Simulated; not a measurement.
# Zn6Sn2, a composed functional: a self-consistent calculation at fixed positions

Program: an electronic-structure code (development build), plane waves with its own PAW datasets. The cell is a known structure type with other elements put in, at an estimated volume. It was generated, and needn't be a real material.

## Input

Lengths are in Å, energies in eV and positions fractional. Keys for the starting density, mixing and convergence are left out.

```yaml
crystal:
  lattice:
    - [5.084127, 0.0, 0.0]
    - [0.0, 5.084127, 0.0]
    - [0.0, 0.0, 5.084127]
  atoms:
    - { symbol: Zn, position: [0.25, 0.0, 0.5] }
    - { symbol: Zn, position: [0.5, 0.75, 0.0] }
    - { symbol: Zn, position: [0.75, 0.0, 0.5] }
    - { symbol: Zn, position: [0.5, 0.25, 0.0] }
    - { symbol: Zn, position: [0.0, 0.5, 0.75] }
    - { symbol: Zn, position: [0.0, 0.5, 0.25] }
    - { symbol: Sn, position: [0.0, 0.0, 0.0] }
    - { symbol: Sn, position: [0.5, 0.5, 0.5] }
kpoints:
  mp_grid: { grid: [4, 4, 4], shift: [0.5, 0.5, 0.5] }
magnetization:
  spin_polarized: false
scf:
  occupations: { method: fermi_dirac }
  lower_state_search: "off"
hamiltonian:
  pseudopotentials: { kind: paw }
  xc:
    exchange: { pbe: { weight: 1.0, kappa: 0.757, mu: 0.2117 } }
    correlation: pbe
basis:
  ecutwfc: 420
```

## Result

- Free energy: -31921.8775 eV per cell, -3990.2347 eV per atom (its zero depends on the PAW datasets)
- Energy extrapolated to zero smearing: -31921.8404 eV per cell
- Valence electrons: 100
- k-points at the start of the run: 4
- Spin: not polarised

Electrons near each atom are the smooth valence density's integral over a sphere (radii in Å: Zn 1.40, Sn 1.40). The spheres may overlap, only waves up to 11 Å⁻¹ are summed, and the values aren't ionic charges.

| Atom | Electrons |
|---|---|
| Zn 1 | 11.39 |
| Zn 2 | 11.39 |
| Zn 3 | 11.39 |
| Zn 4 | 11.39 |
| Zn 5 | 11.39 |
| Zn 6 | 11.39 |
| Sn 7 | 12.31 |
| Sn 8 | 12.31 |

Long-wave Fourier components of the smooth valence density, as its integral over the cell times exp(-iG·r), in electrons:

| h k l | d, Å | Re | Im |
|---|---|---|---|
| 0 1 1 | 3.595 | 0.29 | 0.00 |
| 0 1 -1 | 3.595 | 0.29 | 0.00 |
| 1 0 1 | 3.595 | 0.29 | 0.00 |
| 1 0 -1 | 3.595 | 0.29 | 0.00 |
| 1 1 0 | 3.595 | 0.29 | 0.00 |
| 1 -1 0 | 3.595 | 0.29 | 0.00 |
| 0 0 2 | 2.542 | 29.2 | 0.00 |
| 0 2 0 | 2.542 | 29.2 | 0.00 |
| 2 0 0 | 2.542 | 29.2 | 0.00 |
| 0 1 2 | 2.274 | 28.1 | 0.00 |
| 0 1 -2 | 2.274 | 28.1 | 0.00 |
| 0 2 1 | 2.274 | -28.1 | 0.00 |
| 0 2 -1 | 2.274 | -28.1 | 0.00 |
| 1 0 2 | 2.274 | -28.1 | 0.00 |

This state isn't known to be the ground state.
